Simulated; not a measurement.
# La2Au2Ge2, PBE with spin-orbit coupling: a self-consistent calculation at fixed positions

Program: an electronic-structure code (development build), plane waves with its own PAW datasets. The cell is strained, with displaced atoms. It was generated, and needn't be a real material.

## Input

Lengths are in Å, energies in eV and positions fractional. Keys for the starting density, mixing and convergence are left out.

```yaml
crystal:
  lattice:
    - [4.473714, 0.084706, -0.084856]
    - [-2.163499, 3.823539, 0.070271]
    - [-0.155193, 0.0588, 8.285289]
  atoms:
    - { symbol: La, position: [0.021384, 0.021756, 0.969227] }
    - { symbol: La, position: [0.978054, 0.021552, 0.503411] }
    - { symbol: Au, position: [0.340821, 0.686747, 0.234959] }
    - { symbol: Au, position: [0.641181, 0.214272, 0.755371] }
    - { symbol: Ge, position: [0.414313, 0.625813, 0.787297] }
    - { symbol: Ge, position: [0.625944, 0.297696, 0.25398] }
kpoints:
  mp_grid: { grid: [5, 5, 2], shift: [0.5, 0.5, 0.0] }
magnetization:
  noncollinear: true
  spin_orbit: true
scf:
  occupations: { method: fermi_dirac }
hamiltonian:
  pseudopotentials: { kind: paw_fr }
  xc: pbe
basis:
  ecutwfc: 420
```

## Result

- Free energy: -47478.0720 eV per cell, -7913.0120 eV per atom (its zero depends on the PAW datasets)
- Energy extrapolated to zero smearing: -47478.0351 eV per cell
- Valence electrons: 88
- k-points at the start of the run: 26
- Spin: spinor wavefunctions, with every site's spin moment under 0.01 μB

Electrons near each atom are the smooth valence density's integral over a sphere (radii in Å: La 1.40, Au 1.40, Ge 1.40). The spheres may overlap, only waves up to 11 Å⁻¹ are summed, and the values aren't ionic charges.

| Atom | Electrons |
|---|---|
| La 1 | 8.31 |
| La 2 | 8.13 |
| Au 3 | 17.97 |
| Au 4 | 18.16 |
| Ge 5 | 13.40 |
| Ge 6 | 13.11 |

Long-wave Fourier components of the smooth valence density, as the integral over the cell of the density times exp(-iG·r), in electrons:

| h k l | d, Å | Re | Im |
|---|---|---|---|
| 0 0 1 | 8.280 | 4.87 | 1.68 |
| 0 0 2 | 4.140 | -38.3 | 6.07 |
| 1 0 0 | 3.934 | -22.5 | 1.27 |
| 0 1 0 | 3.864 | -2.02 | -5.03 |
| 1 -1 0 | 3.806 | -11.9 | 7.90 |
| 1 0 -1 | 3.590 | 5.65 | -2.10 |
| 0 1 1 | 3.522 | 5.74 | 7.79 |
| 1 0 1 | 3.519 | -11.4 | -5.11 |
| 1 -1 -1 | 3.512 | 2.46 | -2.03 |
| 0 1 -1 | 3.481 | -9.86 | -2.22 |
| 1 -1 1 | 3.407 | -2.94 | 6.25 |
| 1 0 -2 | 2.889 | 34.3 | 0.40 |
| 1 -1 -2 | 2.859 | 27.2 | -5.59 |
| 0 1 2 | 2.846 | 17.5 | 1.81 |

This state isn't known to be the ground state.
